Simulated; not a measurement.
# Au5Ca, PBE: a self-consistent calculation at fixed positions

Program: an electronic-structure code (development build), plane waves with its own PAW datasets. The cell matches entry 1510549 of the Crystallography Open Database, at 1.017 times its volume per atom.

## Input

Lengths are in Å, energies in eV and positions fractional. Keys for the starting density, mixing and convergence are left out.

```yaml
crystal:
  lattice:
    - [0.0, 3.895479, 3.895479]
    - [3.895479, 0.0, 3.895479]
    - [3.895479, 3.895479, 0.0]
  atoms:
    - { symbol: Au, position: [0.25, 0.25, 0.25] }
    - { symbol: Ca, position: [0.0, 0.0, 0.0] }
    - { symbol: Au, position: [0.625, 0.625, 0.625] }
    - { symbol: Au, position: [0.125, 0.625, 0.625] }
    - { symbol: Au, position: [0.625, 0.625, 0.125] }
    - { symbol: Au, position: [0.625, 0.125, 0.625] }
kpoints:
  mp_grid: { grid: [4, 4, 4], shift: [0.0, 0.0, 0.0] }
magnetization:
  spin_polarized: false
scf:
  occupations: { method: fermi_dirac }
  lower_state_search: "off"
hamiltonian:
  pseudopotentials: { kind: paw }
  xc: pbe
basis:
  ecutwfc: 420
```

## Result

- Free energy: -67565.8300 eV per cell, -11260.9717 eV per atom (its zero depends on the PAW datasets)
- Energy extrapolated to zero smearing: -67565.7669 eV per cell
- Valence electrons: 105
- k-points at the start of the run: 8
- Spin: not polarised

Electrons near each atom are the smooth valence density's integral over a sphere (radii in Å: Au 1.40, Ca 1.40). The spheres may overlap, only waves up to 11 Å⁻¹ are summed, and the values aren't ionic charges.

| Atom | Electrons |
|---|---|
| Au 1 | 17.68 |
| Ca 2 | 8.41 |
| Au 3 | 17.92 |
| Au 4 | 17.92 |
| Au 5 | 17.92 |
| Au 6 | 17.92 |

Long-wave Fourier components of the smooth valence density, as its integral over the cell times exp(-iG·r), in electrons:

| h k l | d, Å | Re | Im |
|---|---|---|---|
| 0 1 0 | 4.498 | -14.1 | 6.23 |
| 1 0 0 | 4.498 | -14.1 | 6.23 |
| 0 0 1 | 4.498 | -14.1 | 6.23 |
| 1 1 1 | 4.498 | -14.1 | -6.23 |
| 1 1 0 | 3.896 | -7.43 | 0.00 |
| 0 1 1 | 3.896 | -7.43 | 0.00 |
| 1 0 1 | 3.896 | -7.43 | 0.00 |
| 1 2 1 | 2.755 | 15.9 | 0.00 |
| 1 -1 0 | 2.755 | 15.9 | 0.00 |
| 2 1 1 | 2.755 | 15.9 | 0.00 |
| 0 1 -1 | 2.755 | 15.9 | 0.00 |
| 1 0 -1 | 2.755 | 15.9 | 0.00 |
| 1 1 2 | 2.755 | 15.9 | 0.00 |
| 0 2 1 | 2.349 | 17.1 | 21.7 |

This state isn't known to be the ground state.
